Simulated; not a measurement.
# F12Bi2Ag, PBE: a self-consistent calculation at fixed positions

Program: an electronic-structure code (development build), plane waves with its own PAW datasets. The cell is strained, with displaced atoms. It was generated, and needn't be a real material.

## Input

Lengths are in Å, energies in eV and positions fractional. Keys for the starting density, mixing and convergence are left out.

```yaml
crystal:
  lattice:
    - [5.062131, 0.008443, -0.033114]
    - [2.288697, 4.928736, 0.003602]
    - [0.110769, 2.263215, 8.365061]
  atoms:
    - { symbol: F, position: [0.318399, 0.313496, 0.203435] }
    - { symbol: F, position: [0.670496, 0.753912, 0.790201] }
    - { symbol: F, position: [0.108359, 0.744203, 0.259894] }
    - { symbol: F, position: [0.870848, 0.225274, 0.713539] }
    - { symbol: F, position: [0.685351, 0.784718, 0.135904] }
    - { symbol: F, position: [0.357446, 0.231473, 0.893469] }
    - { symbol: F, position: [0.730877, 0.316401, 0.373582] }
    - { symbol: F, position: [0.24958, 0.728377, 0.625866] }
    - { symbol: Bi, position: [0.716538, 0.017552, 0.218837] }
    - { symbol: Bi, position: [0.287121, 0.951581, 0.760367] }
    - { symbol: F, position: [0.698735, 0.756736, 0.436568] }
    - { symbol: F, position: [0.311576, 0.202046, 0.569779] }
    - { symbol: F, position: [0.755047, 0.260545, 0.022988] }
    - { symbol: F, position: [0.174025, 0.760367, 0.943228] }
    - { symbol: Ag, position: [0.53969, 0.500938, 0.497477] }
kpoints:
  mp_grid: { grid: [4, 4, 2], shift: [0.0, 0.0, 0.0] }
magnetization:
  spin_polarized: false
scf:
  occupations: { method: fermi_dirac }
  lower_state_search: "off"
hamiltonian:
  pseudopotentials: { kind: paw }
  xc: pbe
basis:
  ecutwfc: 420
```

## Result

- Free energy: -42067.7144 eV per cell, -2804.5143 eV per atom (its zero depends on the PAW datasets)
- Energy extrapolated to zero smearing: -42067.6655 eV per cell
- Valence electrons: 133
- k-points at the start of the run: 20
- Spin: not polarised

Electrons near each atom are the smooth valence density's integral over a sphere (radii in Å: F 0.96, Bi 1.40, Ag 1.40). The spheres may overlap, only waves up to 11 Å⁻¹ are summed, and the values aren't ionic charges.

| Atom | Electrons |
|---|---|
| F 1 | 6.68 |
| F 2 | 6.84 |
| F 3 | 6.76 |
| F 4 | 6.73 |
| F 5 | 6.99 |
| F 6 | 6.61 |
| F 7 | 6.90 |
| F 8 | 6.80 |
| Bi 9 | 14.28 |
| Bi 10 | 14.02 |
| F 11 | 6.79 |
| F 12 | 6.77 |
| F 13 | 6.69 |
| F 14 | 6.72 |
| Ag 15 | 19.13 |

Long-wave Fourier components of the smooth valence density, as its integral over the cell times exp(-iG·r), in electrons:

| h k l | d, Å | Re | Im |
|---|---|---|---|
| 0 0 1 | 8.357 | -11.4 | 0.63 |
| 0 1 0 | 4.749 | 4.68 | 3.16 |
| 0 1 1 | 4.698 | 17.6 | 4.11 |
| 1 0 0 | 4.561 | -24.4 | 5.86 |
| 1 1 0 | 4.371 | 13.8 | 1.30 |
| 1 0 -1 | 4.200 | -10.4 | -2.39 |
| 0 0 2 | 4.178 | -7.30 | -2.51 |
| 1 1 1 | 4.116 | 15.8 | 14.9 |
| 1 0 1 | 3.832 | 36.2 | -2.98 |
| 0 1 -1 | 3.727 | 18.7 | -6.09 |
| 1 1 -1 | 3.669 | -38.4 | 7.54 |
| 0 1 2 | 3.653 | -30.0 | -10.6 |
| 1 0 -2 | 3.263 | -10.1 | 4.83 |
| 1 1 2 | 3.255 | 18.5 | -2.74 |

This state isn't known to be the ground state.
